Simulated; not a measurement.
# Pr2Ti2S2O5, r2SCAN: a self-consistent calculation at fixed positions

Program: an electronic-structure code (development build), plane waves with its own PAW datasets. The cell is a known structure type with other elements put in, at an estimated volume. It was generated, and needn't be a real material.

## Input

Lengths are in Å, energies in eV and positions fractional. Keys for the starting density, mixing and convergence are left out.

```yaml
crystal:
  lattice:
    - [0.0, 3.897712, 0.0]
    - [3.897712, 0.0, 0.0]
    - [1.948856, 1.948856, -11.677945]
  atoms:
    - { symbol: Pr, position: [0.33419, 0.33419, 0.33162] }
    - { symbol: Pr, position: [0.66581, 0.66581, 0.66838] }
    - { symbol: Ti, position: [0.07759, 0.07759, 0.84482] }
    - { symbol: Ti, position: [0.92241, 0.92241, 0.15518] }
    - { symbol: S, position: [0.20314, 0.20314, 0.59372] }
    - { symbol: S, position: [0.79686, 0.79686, 0.40628] }
    - { symbol: O, position: [0.5969, 0.0969, 0.8062] }
    - { symbol: O, position: [0.0969, 0.5969, 0.8062] }
    - { symbol: O, position: [0.4031, 0.9031, 0.1938] }
    - { symbol: O, position: [0.9031, 0.4031, 0.1938] }
    - { symbol: O, position: [0.0, 0.0, 0.0] }
kpoints:
  mp_grid: { grid: [5, 5, 2], shift: [0.0, 0.0, 0.0] }
magnetization:
  spin_polarized: false
scf:
  occupations: { method: fermi_dirac }
  lower_state_search: standard
hamiltonian:
  pseudopotentials: { kind: paw }
  xc: r2scan
basis:
  ecutwfc: 500
```

## Result

- Free energy: -23579.6267 eV per cell, -2143.6024 eV per atom (its zero depends on the PAW datasets)
- Energy extrapolated to zero smearing: -23579.2621 eV per cell
- Valence electrons: 92
- k-points at the start of the run: 18
- Spin: not polarised

Electrons near each atom are the smooth valence density's integral over a sphere (radii in Å: Pr 1.40, Ti 1.40, S 1.32, O 0.95). The spheres may overlap, only waves up to 11 Å⁻¹ are summed, and the values aren't ionic charges.

| Atom | Electrons |
|---|---|
| Pr 1 | 10.34 |
| Pr 2 | 10.34 |
| Ti 3 | 11.66 |
| Ti 4 | 11.66 |
| S 5 | 5.45 |
| S 6 | 5.45 |
| O 7 | 5.73 |
| O 8 | 5.73 |
| O 9 | 5.73 |
| O 10 | 5.73 |
| O 11 | 5.76 |

Long-wave Fourier components of the smooth valence density, as its integral over the cell times exp(-iG·r), in electrons:

| h k l | d, Å | Re | Im |
|---|---|---|---|
| 0 0 1 | 11.678 | 5.55 | 0.00 |
| 0 0 2 | 5.839 | -25.5 | 0.00 |
| 0 0 3 | 3.893 | -12.7 | 0.00 |
| 0 1 0 | 3.845 | 14.5 | 0.00 |
| 0 1 1 | 3.845 | 14.5 | 0.00 |
| 1 0 0 | 3.845 | 14.5 | 0.00 |
| 1 0 1 | 3.845 | 14.5 | 0.00 |
| 0 1 2 | 3.485 | 14.8 | 0.00 |
| 0 1 -1 | 3.485 | 14.8 | 0.00 |
| 1 0 2 | 3.485 | 14.8 | 0.00 |
| 1 0 -1 | 3.485 | 14.8 | 0.00 |
| 0 1 3 | 2.993 | -6.26 | 0.00 |
| 0 1 -2 | 2.993 | -6.26 | 0.00 |
| 1 0 3 | 2.993 | -6.26 | 0.00 |

This state isn't known to be the ground state.
